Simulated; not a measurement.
# InNaF6, a composed functional: a self-consistent calculation at fixed positions

Program: an electronic-structure code (development build), plane waves with its own PAW datasets. The cell is a known structure type with other elements put in, then strained and with its atoms displaced. It was generated, and needn't be a real material.

## Input

Lengths are in Å, energies in eV and positions fractional. Keys for the starting density, mixing and convergence are left out.

```yaml
crystal:
  lattice:
    - [2.840938, 4.88322, 0.031193]
    - [-2.840297, 4.88285, -0.030583]
    - [0.053592, -3.25505, 4.892212]
  atoms:
    - { symbol: In, position: [0.968576, 0.006643, 0.982307] }
    - { symbol: Na, position: [0.504111, 0.503434, 0.513699] }
    - { symbol: F, position: [0.402942, 0.81389, 0.232655] }
    - { symbol: F, position: [0.018432, 0.41127, 0.248228] }
    - { symbol: F, position: [0.789168, 0.018481, 0.261146] }
    - { symbol: F, position: [0.582227, 0.195424, 0.753926] }
    - { symbol: F, position: [0.95788, 0.574968, 0.736761] }
    - { symbol: F, position: [0.176068, 0.980284, 0.758437] }
kpoints:
  mp_grid: { grid: [4, 4, 4], shift: [0.5, 0.0, 0.0] }
magnetization:
  spin_polarized: false
scf:
  occupations: { method: fermi_dirac, width: 0.0286 }
  lower_state_search: "off"
hamiltonian:
  pseudopotentials: { kind: paw }
  xc: { exchange: rpw86, correlation: none }
basis:
  ecutwfc: 420
```

## Result

- Free energy: -11897.6011 eV per cell, -1487.2001 eV per atom (its zero depends on the PAW datasets)
- Energy extrapolated to zero smearing: -11897.5585 eV per cell
- Valence electrons: 64
- k-points at the start of the run: 32
- Spin: not polarised

Electrons near each atom are the smooth valence density's integral over a sphere (radii in Å: In 1.40, Na 1.40, F 0.96). The spheres may overlap, only waves up to 11 Å⁻¹ are summed, and the values aren't ionic charges.

| Atom | Electrons |
|---|---|
| In 1 | 11.47 |
| Na 2 | 8.16 |
| F 3 | 6.49 |
| F 4 | 6.52 |
| F 5 | 6.49 |
| F 6 | 6.58 |
| F 7 | 6.53 |
| F 8 | 6.56 |

Long-wave Fourier components of the smooth valence density, as its integral over the cell times exp(-iG·r), in electrons:

| h k l | d, Å | Re | Im |
|---|---|---|---|
| 0 0 1 | 4.891 | 2.46 | 1.83 |
| 1 0 0 | 4.683 | 8.03 | 3.00 |
| 1 1 -1 | 4.633 | 7.98 | -1.84 |
| 0 1 0 | 4.630 | 8.24 | -0.84 |
| 0 1 -1 | 4.117 | 13.0 | -0.07 |
| 1 1 0 | 4.065 | 12.6 | 0.38 |
| 1 0 -1 | 4.045 | 12.6 | -0.66 |
| 1 0 1 | 2.966 | 15.0 | 1.09 |
| 1 1 -2 | 2.933 | 18.5 | -0.53 |
| 0 1 1 | 2.913 | 17.7 | -0.41 |
| 1 -1 0 | 2.840 | -0.55 | 0.96 |
| 2 1 -1 | 2.825 | -0.33 | -0.24 |
| 1 2 -1 | 2.824 | -0.39 | -2.51 |
| 0 1 -2 | 2.540 | -6.14 | -3.69 |

This state isn't known to be the ground state.
